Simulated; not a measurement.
# Ta2S4, PBE: a self-consistent calculation at fixed positions

Program: an electronic-structure code (development build), plane waves with its own PAW datasets. The cell is a known structure type with other elements put in, at an estimated volume. It was generated, and needn't be a real material.

## Input

Lengths are in Å, energies in eV and positions fractional. Keys for the starting density, mixing and convergence are left out.

```yaml
crystal:
  lattice:
    - [3.298626, 0.0, 0.0]
    - [-1.649313, 2.856697, 0.0]
    - [0.0, 0.0, 12.223189]
  atoms:
    - { symbol: Ta, position: [0.0, 0.0, 0.25] }
    - { symbol: Ta, position: [0.0, 0.0, 0.75] }
    - { symbol: S, position: [0.3333, 0.6667, 0.118] }
    - { symbol: S, position: [0.6666, 0.3333, 0.618] }
    - { symbol: S, position: [0.3333, 0.6667, 0.382] }
    - { symbol: S, position: [0.6667, 0.3334, 0.882] }
kpoints:
  mp_grid: { grid: [6, 6, 2], shift: [0.0, 0.0, 0.0] }
magnetization:
  spin_polarized: false
scf:
  occupations: { method: fermi_dirac }
  lower_state_search: "off"
hamiltonian:
  pseudopotentials: { kind: paw }
  xc: pbe
basis:
  ecutwfc: 420
```

## Result

- Free energy: -23479.0466 eV per cell, -3913.1744 eV per atom (its zero depends on the PAW datasets)
- Energy extrapolated to zero smearing: -23478.9778 eV per cell
- Valence electrons: 50
- k-points at the start of the run: 26
- Spin: not polarised

Electrons near each atom are the smooth valence density's integral over a sphere (radii in Å: Ta 1.40, S 1.32). The spheres may overlap, only waves up to 11 Å⁻¹ are summed, and the values aren't ionic charges.

| Atom | Electrons |
|---|---|
| Ta 1 | 11.28 |
| Ta 2 | 11.28 |
| S 3 | 5.43 |
| S 4 | 5.43 |
| S 5 | 5.43 |
| S 6 | 5.43 |

Long-wave Fourier components of the smooth valence density, as its integral over the cell times exp(-iG·r), in electrons:

| h k l | d, Å | Re | Im |
|---|---|---|---|
| 0 0 2 | 6.112 | -19.7 | 0.00 |
| 0 0 4 | 3.056 | 2.64 | 0.00 |
| 1 0 0 | 2.857 | 7.49 | 0.00 |
| 0 1 0 | 2.857 | 7.49 | 0.00 |
| 1 -1 0 | 2.857 | 7.49 | 0.00 |
| 1 0 1 | 2.782 | -5.39 | 0.00 |
| 1 0 -1 | 2.782 | 5.39 | 0.00 |
| 0 1 1 | 2.782 | 5.39 | 0.00 |
| 0 1 -1 | 2.782 | -5.39 | 0.00 |
| 1 -1 1 | 2.782 | 5.39 | 0.00 |
| 1 -1 -1 | 2.782 | -5.39 | 0.00 |
| 1 0 2 | 2.588 | -11.0 | 0.00 |
| 1 0 -2 | 2.588 | -11.0 | 0.00 |
| 0 1 2 | 2.588 | -11.0 | 0.00 |

This state isn't known to be the ground state.
